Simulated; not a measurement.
# F6B2Tm2, r2SCAN: a self-consistent calculation at fixed positions

Program: an electronic-structure code (development build), plane waves with its own PAW datasets. The cell is a known structure type with other elements put in, at an estimated volume. It was generated, and needn't be a real material.

## Input

Lengths are in Å, energies in eV and positions fractional. Keys for the starting density, mixing and convergence are left out.

```yaml
crystal:
  lattice:
    - [3.98151563, 3.98151563, 0.0]
    - [0.0, 3.98151563, 3.98151563]
    - [3.98151563, 0.0, 3.98151563]
  atoms:
    - { symbol: F, position: [0.0, 0.5, 0.0] }
    - { symbol: F, position: [0.5, 0.0, 0.5] }
    - { symbol: F, position: [0.0, 0.0, 0.5] }
    - { symbol: F, position: [0.5, 0.5, 0.0] }
    - { symbol: F, position: [0.0, 0.5, 0.5] }
    - { symbol: F, position: [0.5, 0.0, 0.0] }
    - { symbol: B, position: [0.25, 0.25, 0.25] }
    - { symbol: B, position: [0.75, 0.75, 0.75] }
    - { symbol: Tm, position: [0.0, 0.0, 0.0], spin: 2.0 }
    - { symbol: Tm, position: [0.5, 0.5, 0.5], spin: -2.0 }
kpoints:
  mp_grid: { grid: [4, 4, 4], shift: [0.0, 0.0, 0.0] }
magnetization:
  spin_polarized: true
scf:
  occupations: { method: methfessel_paxton, width: 0.0141 }
hamiltonian:
  pseudopotentials: { kind: paw }
  xc: r2scan
basis:
  ecutwfc: 500
```

## Result

- Free energy: -31015.7791 eV per cell, -3101.5779 eV per atom (its zero depends on the PAW datasets)
- Energy extrapolated to zero smearing: -31015.7791 eV per cell
- Valence electrons: 94
- k-points at the start of the run: 36 (the crystal's symmetry wasn't imposed)
- Spin: collinear
- Total spin moment of the cell: about 0.0 μB

Electrons near each atom are the smooth valence density's integral over a sphere (radii in Å: F 0.96, B 1.15, Tm 1.40). The spheres may overlap, only waves up to 11 Å⁻¹ are summed, and the values aren't ionic charges. The spin moments are the program's own, from other spheres that don't overlap.

| Atom | Electrons | Spin moment, μB |
|---|---|---|
| F 1 | 6.71 | 0.00 |
| F 2 | 6.71 | 0.00 |
| F 3 | 6.71 | 0.00 |
| F 4 | 6.71 | 0.00 |
| F 5 | 6.71 | 0.00 |
| F 6 | 6.71 | 0.00 |
| B 7 | 2.29 | 0.00 |
| B 8 | 2.29 | 0.00 |
| Tm 9 | 20.65 | 1.01 |
| Tm 10 | 20.65 | -1.01 |

Long-wave Fourier components of the smooth valence density, as its integral over the cell times exp(-iG·r), in electrons:

| h k l | d, Å | Re | Im |
|---|---|---|---|
| 1 1 0 | 3.982 | 20.2 | 0.00 |
| 0 1 1 | 3.982 | 20.2 | 0.00 |
| 1 0 1 | 3.982 | 20.2 | 0.00 |
| 0 1 -1 | 2.815 | 22.3 | 0.00 |
| 1 0 -1 | 2.815 | 22.3 | 0.00 |
| 1 2 1 | 2.815 | 22.3 | 0.00 |
| 1 -1 0 | 2.815 | 22.3 | 0.00 |
| 2 1 1 | 2.815 | 22.3 | 0.00 |
| 1 1 2 | 2.815 | 22.3 | 0.00 |
| 0 2 0 | 2.299 | 52.9 | 0.00 |
| 2 0 0 | 2.299 | 52.9 | 0.00 |
| 0 0 2 | 2.299 | 52.9 | 0.00 |
| 2 2 2 | 2.299 | 52.9 | 0.00 |
| 2 2 0 | 1.991 | 48.0 | 0.00 |

This state isn't known to be the ground state. An open f shell has many self-consistent states, and a run often ends in a higher one.
